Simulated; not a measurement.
# C2Li2, PBE: a self-consistent calculation at fixed positions

Program: an electronic-structure code (development build), plane waves with its own PAW datasets. The cell matches entry 1521871 of the Crystallography Open Database, at 1.044 times its volume per atom.

## Input

Lengths are in Å, energies in eV and positions fractional. Keys for the starting density, mixing and convergence are left out.

```yaml
crystal:
  lattice:
    - [-1.852095, 2.450121, 2.756031]
    - [3.70419, 0.0, 0.0]
    - [1.852095, 2.450121, -2.756031]
  atoms:
    - { symbol: C, position: [0.1269, 0.0, 0.1269] }
    - { symbol: C, position: [0.8731, 0.0, 0.8731] }
    - { symbol: Li, position: [0.736, 0.236, 0.264] }
    - { symbol: Li, position: [0.264, 0.764, 0.736] }
kpoints:
  mp_grid: { grid: [5, 6, 5], shift: [0.5, 0.0, 0.5] }
magnetization:
  spin_polarized: false
scf:
  occupations: { method: fermi_dirac }
  lower_state_search: "off"
hamiltonian:
  pseudopotentials: { kind: paw }
  xc: pbe
basis:
  ecutwfc: 420
```

## Result

- Free energy: -911.2262 eV per cell, -227.8065 eV per atom (its zero depends on the PAW datasets)
- Energy extrapolated to zero smearing: -911.2262 eV per cell
- Valence electrons: 14
- k-points at the start of the run: 48
- Spin: not polarised

Electrons near each atom are the smooth valence density's integral over a sphere (radii in Å: C 1.06, Li 1.40). The spheres may overlap, only waves up to 11 Å⁻¹ are summed, and the values aren't ionic charges.

| Atom | Electrons |
|---|---|
| C 1 | 4.26 |
| C 2 | 4.26 |
| Li 3 | 2.84 |
| Li 4 | 2.84 |

Long-wave Fourier components of the smooth valence density, as its integral over the cell times exp(-iG·r), in electrons:

| h k l | d, Å | Re | Im |
|---|---|---|---|
| 0 0 1 | 3.662 | 3.55 | 0.00 |
| 1 0 0 | 3.662 | 3.55 | 0.00 |
| 0 1 0 | 3.075 | 5.33 | 0.00 |
| 1 -1 -1 | 3.075 | 5.33 | 0.00 |
| 0 1 1 | 2.955 | -0.49 | 0.00 |
| 1 -1 0 | 2.955 | -0.49 | 0.00 |
| 1 0 -1 | 2.756 | 0.90 | 0.00 |
| 1 0 1 | 2.450 | 3.23 | 0.00 |
| 0 1 -1 | 2.015 | 4.67 | 0.00 |
| 1 1 0 | 2.015 | 4.67 | 0.00 |
| 1 -1 -2 | 2.015 | 4.67 | 0.00 |
| 2 -1 -1 | 2.015 | 4.67 | 0.00 |
| 0 1 2 | 1.916 | 0.24 | 0.00 |
| 1 1 1 | 1.916 | 0.24 | 0.00 |

This state isn't known to be the ground state.
